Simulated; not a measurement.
# Cu2O6C2H4, PBE +U: a self-consistent calculation at fixed positions

Program: an electronic-structure code (development build), plane waves with its own PAW datasets. The cell is strained, with displaced atoms. It was generated, and needn't be a real material.

## Input

Lengths are in Å, energies in eV and positions fractional. Keys for the starting density, mixing and convergence are left out.

```yaml
crystal:
  lattice:
    - [3.176476, 0.043552, -0.05057]
    - [0.079401, 5.723217, -0.054241]
    - [-1.555685, -0.084602, 6.884831]
  atoms:
    - { symbol: Cu, position: [0.510613, 0.50319, 0.504161], spin: 1.0 }
    - { symbol: Cu, position: [0.495808, 0.004738, 0.504566], spin: 1.0 }
    - { symbol: O, position: [0.105288, 0.753841, 0.440604] }
    - { symbol: O, position: [0.887818, 0.254466, 0.550133] }
    - { symbol: O, position: [0.46822, 0.433442, 0.227785] }
    - { symbol: O, position: [0.595289, 0.938801, 0.77919] }
    - { symbol: O, position: [0.564714, 0.562863, 0.776658] }
    - { symbol: O, position: [0.423847, 0.04847, 0.226298] }
    - { symbol: C, position: [0.404415, 0.254593, 0.141667] }
    - { symbol: C, position: [0.571555, 0.750373, 0.843906] }
    - { symbol: H, position: [0.410554, 0.260666, 0.01211] }
    - { symbol: H, position: [0.610958, 0.752853, 0.997668] }
    - { symbol: H, position: [0.019817, 0.752832, 0.315844] }
    - { symbol: H, position: [0.932711, 0.25655, 0.687801] }
kpoints:
  mp_grid: { grid: [6, 3, 3], shift: [0.0, 0.5, 0.0] }
magnetization:
  spin_polarized: true
scf:
  occupations: { method: fermi_dirac }
hamiltonian:
  pseudopotentials: { kind: paw }
  xc: pbe
  hubbard: { projectors: atomic, sites: [{ species: Cu, l: d, u_eff: 5.23 }] }
basis:
  ecutwfc: 420
```

## Result

- Free energy: -17211.9449 eV per cell, -1229.4246 eV per atom (its zero depends on the PAW datasets)
- Energy extrapolated to zero smearing: -17211.9442 eV per cell
- Valence electrons: 86
- k-points at the start of the run: 28
- Spin: collinear
- Total spin moment of the cell: about 2.0 μB

Electrons near each atom are the smooth valence density's integral over a sphere (radii in Å: Cu 1.40, O 0.95, C 1.06, H 0.66). The spheres may overlap, only waves up to 11 Å⁻¹ are summed, and the values aren't ionic charges. The spin moments are the program's own, from other spheres that don't overlap.

| Atom | Electrons | Spin moment, μB |
|---|---|---|
| Cu 1 | 19.47 | 0.60 |
| Cu 2 | 19.29 | 0.61 |
| O 3 | 6.00 | 0.05 |
| O 4 | 5.93 | 0.07 |
| O 5 | 6.11 | 0.05 |
| O 6 | 6.10 | 0.05 |
| O 7 | 6.16 | 0.05 |
| O 8 | 5.87 | 0.08 |
| C 9 | 5.92 | 0.00 |
| C 10 | 6.41 | 0.00 |
| H 11 | 1.13 | 0.01 |
| H 12 | 0.93 | 0.01 |
| H 13 | 1.40 | 0.00 |
| H 14 | 1.12 | 0.00 |

Long-wave Fourier components of the smooth valence density, as its integral over the cell times exp(-iG·r), in electrons:

| h k l | d, Å | Re | Im |
|---|---|---|---|
| 0 0 1 | 6.858 | -37.5 | 0.70 |
| 0 1 0 | 5.721 | 0.15 | 0.17 |
| 0 1 -1 | 4.433 | 7.55 | 0.46 |
| 0 1 1 | 4.354 | -7.23 | -0.03 |
| 0 0 2 | 3.429 | 19.2 | -0.88 |
| 1 0 -1 | 3.101 | 27.4 | 0.01 |
| 1 0 0 | 3.087 | -42.5 | 2.02 |
| 0 1 -2 | 2.965 | 12.4 | -1.11 |
| 0 1 2 | 2.918 | -12.6 | -0.75 |
| 0 2 0 | 2.860 | 26.0 | 0.00 |
| 1 1 -1 | 2.763 | -16.9 | 1.70 |
| 1 1 0 | 2.743 | 0.98 | -1.56 |
| 1 -1 -1 | 2.692 | 20.0 | 1.27 |
| 1 -1 0 | 2.691 | 0.25 | -1.99 |

This state isn't known to be the ground state.
